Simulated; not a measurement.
# Ge4Pd4Lu4Mg2In2, PBE: a self-consistent calculation at fixed positions

Program: an electronic-structure code (development build), plane waves with its own PAW datasets. The cell is a stack of two films. It was generated, and needn't be a real material.

## Input

Lengths are in Å, energies in eV and positions fractional. Keys for the starting density, mixing and convergence are left out.

```yaml
crystal:
  lattice:
    - [6.766736, 0.001837, -0.102207]
    - [0.001235, 4.237443, -5.3e-05]
    - [-0.173885, -0.000135, 11.27842]
  atoms:
    - { symbol: Ge, position: [0.56955, 0.231092, 0.181411] }
    - { symbol: Ge, position: [0.503707, 0.713019, 0.488996] }
    - { symbol: Ge, position: [0.085375, 0.180891, 0.371987] }
    - { symbol: Ge, position: [0.019458, 0.697387, 0.027514] }
    - { symbol: Pd, position: [0.932596, 0.171296, 0.13615] }
    - { symbol: Pd, position: [0.153047, 0.705146, 0.471953] }
    - { symbol: Pd, position: [0.436565, 0.192782, 0.392832] }
    - { symbol: Pd, position: [0.6898, 0.692116, 0.068675] }
    - { symbol: Lu, position: [0.295473, 0.126969, 0.619301] }
    - { symbol: Lu, position: [0.776892, 0.699654, 0.300477] }
    - { symbol: Lu, position: [0.826719, 0.183995, 0.560822] }
    - { symbol: Lu, position: [0.328715, 0.695422, 0.231626] }
    - { symbol: Mg, position: [0.463009, 0.558166, 0.775636] }
    - { symbol: Mg, position: [0.212174, 0.028482, 0.940823] }
    - { symbol: In, position: [0.985601, 0.553739, 0.794962] }
    - { symbol: In, position: [0.709085, 0.06017, 0.910661] }
kpoints:
  mp_grid: { grid: [3, 4, 2], shift: [0.5, 0.5, 0.0] }
magnetization:
  spin_polarized: false
scf:
  occupations: { method: fermi_dirac }
  lower_state_search: "off"
hamiltonian:
  pseudopotentials: { kind: paw }
  xc: pbe
basis:
  ecutwfc: 420
```

## Result

- Free energy: -119048.1735 eV per cell, -7440.5108 eV per atom (its zero depends on the PAW datasets)
- Energy extrapolated to zero smearing: -119048.0252 eV per cell
- Valence electrons: 274
- k-points at the start of the run: 12
- Spin: not polarised

Electrons near each atom are the smooth valence density's integral over a sphere (radii in Å: Ge 1.40, Pd 1.40, Lu 1.40, Mg 1.40, In 1.40). The spheres may overlap, only waves up to 11 Å⁻¹ are summed, and the values aren't ionic charges.

| Atom | Electrons |
|---|---|
| Ge 1 | 13.31 |
| Ge 2 | 13.44 |
| Ge 3 | 13.39 |
| Ge 4 | 13.45 |
| Pd 5 | 17.49 |
| Pd 6 | 17.69 |
| Pd 7 | 17.76 |
| Pd 8 | 17.75 |
| Lu 9 | 23.07 |
| Lu 10 | 23.01 |
| Lu 11 | 22.78 |
| Lu 12 | 23.03 |
| Mg 13 | 8.94 |
| Mg 14 | 9.12 |
| In 15 | 11.50 |
| In 16 | 11.60 |

Long-wave Fourier components of the smooth valence density, as its integral over the cell times exp(-iG·r), in electrons:

| h k l | d, Å | Re | Im |
|---|---|---|---|
| 0 0 1 | 11.274 | -27.8 | -49.6 |
| 1 0 0 | 6.764 | 1.41 | 1.66 |
| 1 0 -1 | 5.880 | 1.02 | 21.4 |
| 1 0 1 | 5.724 | 25.1 | 37.4 |
| 0 0 2 | 5.637 | 13.7 | -11.1 |
| 1 0 -2 | 4.397 | 9.40 | 5.27 |
| 1 0 2 | 4.267 | 26.5 | 2.14 |
| 0 1 0 | 4.237 | 11.9 | 7.84 |
| 0 1 -1 | 3.967 | -33.9 | 15.8 |
| 0 1 1 | 3.966 | 15.5 | 30.4 |
| 0 0 3 | 3.758 | -11.7 | 13.6 |
| 1 1 0 | 3.592 | 4.97 | -11.2 |
| 1 -1 0 | 3.590 | 1.27 | -2.18 |
| 1 1 -1 | 3.439 | -0.98 | 16.5 |

This state isn't known to be the ground state.
